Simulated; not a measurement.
# F6MnRb2Na, r2SCAN: a self-consistent calculation at fixed positions

Program: an electronic-structure code (development build), plane waves with its own PAW datasets. The cell is strained, with displaced atoms. It was generated, and needn't be a real material.

## Input

Lengths are in Å, energies in eV and positions fractional. Keys for the starting density, mixing and convergence are left out.

```yaml
crystal:
  lattice:
    - [-0.009508, 5.873747, -0.011064]
    - [5.834264, -0.009508, 0.011776]
    - [2.903757, 2.940219, -4.280834]
  atoms:
    - { symbol: F, position: [0.242657, 0.236154, 0.517078] }
    - { symbol: F, position: [0.769704, 0.760296, 0.461159] }
    - { symbol: Mn, position: [0.992526, 0.992563, 0.01189] }
    - { symbol: Rb, position: [0.745182, 0.25249, 0.497389] }
    - { symbol: Rb, position: [0.26142, 0.748997, 0.491655] }
    - { symbol: F, position: [0.216047, 0.21025, 0.014772] }
    - { symbol: F, position: [0.214883, 0.778128, 0.001014] }
    - { symbol: F, position: [0.783003, 0.800849, 0.993806] }
    - { symbol: F, position: [0.782216, 0.229245, 0.003591] }
    - { symbol: Na, position: [0.504694, 0.506303, 0.994625] }
kpoints:
  mp_grid: { grid: [4, 4, 4], shift: [0.5, 0.5, 0.5] }
magnetization:
  spin_polarized: false
scf:
  occupations: { method: gaussian, width: 0.2113 }
  lower_state_search: "off"
hamiltonian:
  pseudopotentials: { kind: paw }
  xc: r2scan
basis:
  ecutwfc: 500
```

## Result

- Free energy: -16817.2793 eV per cell, -1681.7279 eV per atom (its zero depends on the PAW datasets)
- Energy extrapolated to zero smearing: -16817.1311 eV per cell
- Valence electrons: 84
- k-points at the start of the run: 32
- Spin: not polarised

Electrons near each atom are the smooth valence density's integral over a sphere (radii in Å: F 0.96, Mn 1.40, Rb 1.40, Na 1.40). The spheres may overlap, only waves up to 11 Å⁻¹ are summed, and the values aren't ionic charges.

| Atom | Electrons |
|---|---|
| F 1 | 6.72 |
| F 2 | 6.75 |
| Mn 3 | 16.13 |
| Rb 4 | 7.47 |
| Rb 5 | 7.47 |
| F 6 | 6.77 |
| F 7 | 6.78 |
| F 8 | 6.81 |
| F 9 | 6.77 |
| Na 10 | 8.38 |

Long-wave Fourier components of the smooth valence density, as the integral over the cell of the density times exp(-iG·r), in electrons:

| h k l | d, Å | Re | Im |
|---|---|---|---|
| 1 0 1 | 4.852 | 11.1 | -0.38 |
| 1 0 0 | 4.835 | 10.7 | 0.76 |
| 0 1 0 | 4.830 | 11.2 | 0.64 |
| 0 1 1 | 4.812 | 11.1 | -0.44 |
| 0 0 1 | 4.281 | 20.4 | -2.44 |
| 1 -1 0 | 4.146 | 21.1 | -0.27 |
| 1 1 1 | 4.133 | 21.5 | 0.68 |
| 1 -1 1 | 2.986 | 14.8 | -0.60 |
| 1 1 0 | 2.974 | 15.4 | 0.75 |
| 1 1 2 | 2.973 | 15.0 | -1.00 |
| 1 -1 -1 | 2.970 | 14.9 | 1.71 |
| 2 0 1 | 2.937 | 15.6 | 0.05 |
| 0 2 1 | 2.917 | 15.7 | 2.64 |
| 1 0 2 | 2.571 | 3.32 | -1.54 |

This state isn't known to be the ground state. Spin polarisation was switched off, and a magnetic state may lie much lower.
